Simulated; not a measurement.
# Al2C2Hf, r2SCAN: a self-consistent calculation at fixed positions

Program: an electronic-structure code (development build), plane waves with its own PAW datasets. The cell is a known structure type with other elements put in, at an estimated volume. It was generated, and needn't be a real material.

## Input

Lengths are in Å, energies in eV and positions fractional. Keys for the starting density, mixing and convergence are left out.

```yaml
crystal:
  lattice:
    - [3.407248, 0.0, 0.0]
    - [-1.703624, 2.950766, 0.0]
    - [0.0, 0.0, 5.869104]
  atoms:
    - { symbol: Al, position: [0.33333, 0.66667, 0.3773] }
    - { symbol: Al, position: [0.66667, 0.33333, 0.6227] }
    - { symbol: C, position: [0.33333, 0.66667, 0.7346] }
    - { symbol: C, position: [0.66667, 0.33333, 0.2654] }
    - { symbol: Hf, position: [0.0, 0.0, 0.0] }
kpoints:
  mp_grid: { grid: [6, 6, 3], shift: [0.0, 0.0, 0.0] }
magnetization:
  spin_polarized: false
scf:
  occupations: { method: fermi_dirac, width: 0.1086 }
  lower_state_search: "off"
hamiltonian:
  pseudopotentials: { kind: paw }
  xc: r2scan
basis:
  ecutwfc: 500
```

## Result

- Free energy: -17317.9982 eV per cell, -3463.5996 eV per atom (its zero depends on the PAW datasets)
- Energy extrapolated to zero smearing: -17317.9749 eV per cell
- Valence electrons: 40
- k-points at the start of the run: 17
- Spin: not polarised

Electrons near each atom are the smooth valence density's integral over a sphere (radii in Å: Al 1.40, C 1.06, Hf 1.40). The spheres may overlap, only waves up to 11 Å⁻¹ are summed, and the values aren't ionic charges.

| Atom | Electrons |
|---|---|
| Al 1 | 3.05 |
| Al 2 | 3.05 |
| C 3 | 3.95 |
| C 4 | 3.95 |
| Hf 5 | 24.03 |

Long-wave Fourier components of the smooth valence density, as its integral over the cell times exp(-iG·r), in electrons:

| h k l | d, Å | Re | Im |
|---|---|---|---|
| 0 0 1 | 5.869 | 19.5 | 0.00 |
| 0 1 0 | 2.951 | 14.3 | 0.00 |
| 1 0 0 | 2.951 | 14.3 | 0.00 |
| 1 -1 0 | 2.951 | 14.3 | 0.00 |
| 0 0 2 | 2.935 | 12.5 | 0.00 |
| 0 1 1 | 2.636 | 13.0 | 0.00 |
| 0 1 -1 | 2.636 | 19.6 | 0.00 |
| 1 0 1 | 2.636 | 19.6 | 0.00 |
| 1 0 -1 | 2.636 | 13.0 | 0.00 |
| 1 -1 1 | 2.636 | 13.0 | 0.00 |
| 1 -1 -1 | 2.636 | 19.6 | 0.00 |
| 0 1 2 | 2.081 | 14.7 | 0.00 |
| 0 1 -2 | 2.081 | 13.3 | 0.00 |
| 1 0 2 | 2.081 | 13.3 | 0.00 |

This state isn't known to be the ground state.
